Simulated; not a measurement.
# Mg4K2P, a composed functional: a self-consistent calculation at fixed positions

Program: an electronic-structure code (development build), plane waves with its own PAW datasets. The cell is a known structure type with other elements put in, at an estimated volume. It was generated, and needn't be a real material.

## Input

Lengths are in Å, energies in eV and positions fractional. Keys for the starting density, mixing and convergence are left out.

```yaml
crystal:
  lattice:
    - [0.0, 4.607766, 0.0]
    - [4.607766, 0.0, 0.0]
    - [2.303883, 2.303883, -6.978081]
  atoms:
    - { symbol: Mg, position: [0.151, 0.151, 0.698] }
    - { symbol: Mg, position: [0.849, 0.849, 0.302] }
    - { symbol: Mg, position: [0.5, 0.0, 0.0] }
    - { symbol: Mg, position: [0.0, 0.5, 0.0] }
    - { symbol: K, position: [0.352, 0.352, 0.296] }
    - { symbol: K, position: [0.648, 0.648, 0.704] }
    - { symbol: P, position: [0.0, 0.0, 0.0] }
kpoints:
  mp_grid: { grid: [4, 4, 3], shift: [0.5, 0.5, 0.5] }
magnetization:
  spin_polarized: false
scf:
  occupations: { method: fermi_dirac }
  lower_state_search: "off"
hamiltonian:
  pseudopotentials: { kind: paw }
  xc:
    exchange: { pbe: { weight: 1.0, kappa: 0.641, mu: 0.1517 } }
    correlation: pbesol
basis:
  ecutwfc: 420
```

## Result

- Free energy: -11445.6250 eV per cell, -1635.0893 eV per atom (its zero depends on the PAW datasets)
- Energy extrapolated to zero smearing: -11445.5428 eV per cell
- Valence electrons: 63
- k-points at the start of the run: 16
- Spin: not polarised

Electrons near each atom are the smooth valence density's integral over a sphere (radii in Å: Mg 1.40, K 1.40, P 1.39). The spheres may overlap, only waves up to 11 Å⁻¹ are summed, and the values aren't ionic charges.

| Atom | Electrons |
|---|---|
| Mg 1 | 9.31 |
| Mg 2 | 9.31 |
| Mg 3 | 9.37 |
| Mg 4 | 9.37 |
| K 5 | 8.03 |
| K 6 | 8.03 |
| P 7 | 5.20 |

Long-wave Fourier components of the smooth valence density, as its integral over the cell times exp(-iG·r), in electrons:

| h k l | d, Å | Re | Im |
|---|---|---|---|
| 0 0 1 | 6.978 | 12.2 | 0.00 |
| 0 1 0 | 4.375 | 4.94 | 0.00 |
| 0 1 1 | 4.375 | 4.94 | 0.00 |
| 1 0 0 | 4.375 | 4.94 | 0.00 |
| 1 0 1 | 4.375 | 4.94 | 0.00 |
| 0 0 2 | 3.489 | -3.90 | 0.00 |
| 0 1 2 | 3.274 | -1.72 | 0.00 |
| 0 1 -1 | 3.274 | -1.72 | 0.00 |
| 1 0 2 | 3.274 | -1.72 | 0.00 |
| 1 0 -1 | 3.274 | -1.72 | 0.00 |
| 1 1 1 | 3.258 | 12.9 | 0.00 |
| 1 -1 0 | 3.258 | 12.9 | 0.00 |
| 1 1 0 | 2.952 | -19.4 | 0.00 |
| 1 1 2 | 2.952 | -19.4 | 0.00 |

This state isn't known to be the ground state.
